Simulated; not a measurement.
# In2Na2As4K4, r2SCAN: a self-consistent calculation at fixed positions

Program: an electronic-structure code (development build), plane waves with its own PAW datasets. The cell is a known structure type with other elements put in, at an estimated volume. It was generated, and needn't be a real material.

## Input

Lengths are in Å, energies in eV and positions fractional. Keys for the starting density, mixing and convergence are left out.

```yaml
crystal:
  lattice:
    - [0.0, 0.0, 6.783802]
    - [6.948402, 0.0, 0.0]
    - [3.474201, 7.64122, -3.391901]
  atoms:
    - { symbol: In, position: [0.75, 0.5, 0.0] }
    - { symbol: In, position: [0.25, 0.5, 0.0] }
    - { symbol: Na, position: [0.25, 0.0, 0.0] }
    - { symbol: Na, position: [0.75, 0.0, 0.0] }
    - { symbol: As, position: [0.59463, 0.60684, 0.18926] }
    - { symbol: As, position: [0.40537, 0.39316, 0.81074] }
    - { symbol: As, position: [0.90537, 0.7961, 0.81074] }
    - { symbol: As, position: [0.09463, 0.2039, 0.18926] }
    - { symbol: K, position: [0.82584, 0.41583, 0.65168] }
    - { symbol: K, position: [0.17416, 0.58417, 0.34832] }
    - { symbol: K, position: [0.67416, 0.06751, 0.34832] }
    - { symbol: K, position: [0.32584, 0.93249, 0.65168] }
kpoints:
  mp_grid: { grid: [3, 3, 3], shift: [0.0, 0.0, 0.5] }
magnetization:
  spin_polarized: false
scf:
  occupations: { method: fermi_dirac }
  lower_state_search: "off"
hamiltonian:
  pseudopotentials: { kind: paw }
  xc: r2scan
basis:
  ecutwfc: 500
```

## Result

- Free energy: -39836.6903 eV per cell, -3319.7242 eV per atom (its zero depends on the PAW datasets)
- Energy extrapolated to zero smearing: -39836.6901 eV per cell
- Valence electrons: 140
- k-points at the start of the run: 8
- Spin: not polarised

Electrons near each atom are the smooth valence density's integral over a sphere (radii in Å: In 1.40, Na 1.40, As 1.40, K 1.40). The spheres may overlap, only waves up to 11 Å⁻¹ are summed, and the values aren't ionic charges.

| Atom | Electrons |
|---|---|
| In 1 | 11.57 |
| In 2 | 11.57 |
| Na 3 | 8.29 |
| Na 4 | 8.29 |
| As 5 | 14.12 |
| As 6 | 14.12 |
| As 7 | 14.12 |
| As 8 | 14.12 |
| K 9 | 7.82 |
| K 10 | 7.82 |
| K 11 | 7.82 |
| K 12 | 7.82 |

Long-wave Fourier components of the smooth valence density, as its integral over the cell times exp(-iG·r), in electrons:

| h k l | d, Å | Re | Im |
|---|---|---|---|
| 0 0 1 | 7.641 | 43.0 | 0.00 |
| 0 1 0 | 6.325 | -19.1 | 0.00 |
| 0 1 1 | 6.325 | -19.1 | 0.00 |
| 0 1 -1 | 4.108 | -1.92 | 0.00 |
| 0 1 2 | 4.108 | -1.92 | 0.00 |
| 1 1 -1 | 4.097 | 22.4 | 0.00 |
| 1 -1 0 | 4.097 | 22.4 | 0.00 |
| 1 1 1 | 4.097 | -22.4 | 0.00 |
| 1 -1 -2 | 4.097 | -22.4 | 0.00 |
| 0 0 2 | 3.821 | -9.27 | 0.00 |
| 0 2 1 | 3.474 | -27.9 | 0.00 |
| 2 0 -1 | 3.392 | 35.7 | 0.00 |
| 0 2 0 | 3.163 | 28.7 | 0.00 |
| 0 2 2 | 3.163 | 28.7 | 0.00 |

This state isn't known to be the ground state.
